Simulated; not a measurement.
# Ce2H2Ge2Co2, PBE: a self-consistent calculation at fixed positions

Program: an electronic-structure code (development build), plane waves with its own PAW datasets. The cell is a slab in vacuum. It was generated, and needn't be a real material.

## Input

Lengths are in Å, energies in eV and positions fractional. Keys for the starting density, mixing and convergence are left out.

```yaml
crystal:
  lattice:
    - [7.945402, 0.0, 0.0]
    - [0.227895, 4.126552, 0.0]
    - [0.0, 0.0, 14.418859]
  atoms:
    - { symbol: Ce, position: [0.685014, 0.256693, 0.197787] }
    - { symbol: Ce, position: [0.31788, 0.789009, 0.064849] }
    - { symbol: H, position: [0.511718, 0.256677, 0.061427] }
    - { symbol: H, position: [0.516758, 0.756015, 0.189259] }
    - { symbol: Ge, position: [0.165124, 0.254091, 0.205714] }
    - { symbol: Ge, position: [0.835613, 0.761488, 0.072692] }
    - { symbol: Co, position: [0.992214, 0.752187, 0.200813] }
    - { symbol: Co, position: [0.011583, 0.264571, 0.05817] }
kpoints:
  mp_grid: { grid: [3, 4, 1], shift: [0.0, 0.0, 0.0] }
magnetization:
  spin_polarized: false
scf:
  occupations: { method: fermi_dirac }
  lower_state_search: "off"
hamiltonian:
  pseudopotentials: { kind: paw }
  xc: pbe
basis:
  ecutwfc: 420
```

## Result

- Free energy: -32023.3397 eV per cell, -4002.9175 eV per atom (its zero depends on the PAW datasets)
- Energy extrapolated to zero smearing: -32023.0047 eV per cell
- Valence electrons: 88
- k-points at the start of the run: 7
- Spin: not polarised

Electrons near each atom are the smooth valence density's integral over a sphere (radii in Å: Ce 1.40, H 0.66, Ge 1.40, Co 1.39). The spheres may overlap, only waves up to 11 Å⁻¹ are summed, and the values aren't ionic charges.

| Atom | Electrons |
|---|---|
| Ce 1 | 9.28 |
| Ce 2 | 9.23 |
| H 3 | 0.62 |
| H 4 | 0.63 |
| Ge 5 | 12.90 |
| Ge 6 | 13.06 |
| Co 7 | 16.60 |
| Co 8 | 16.44 |

Long-wave Fourier components of the smooth valence density, as its integral over the cell times exp(-iG·r), in electrons:

| h k l | d, Å | Re | Im |
|---|---|---|---|
| 0 0 1 | 14.419 | 52.3 | -57.9 |
| 1 0 0 | 7.933 | 35.8 | -0.16 |
| 0 0 2 | 7.209 | -5.30 | -51.9 |
| 1 0 1 | 6.951 | 20.7 | -22.5 |
| 1 0 -1 | 6.951 | 21.9 | 24.8 |
| 1 0 2 | 5.335 | -0.57 | -18.6 |
| 1 0 -2 | 5.335 | -3.99 | 23.8 |
| 0 0 3 | 4.806 | -16.3 | -11.8 |
| 0 1 0 | 4.127 | 0.79 | -0.15 |
| 1 0 3 | 4.111 | -1.08 | -3.79 |
| 1 0 -3 | 4.111 | -11.3 | 4.76 |
| 0 1 1 | 3.967 | 0.47 | 0.88 |
| 0 1 -1 | 3.967 | 1.23 | 1.33 |
| 2 0 0 | 3.967 | 10.2 | -0.76 |

This state isn't known to be the ground state.
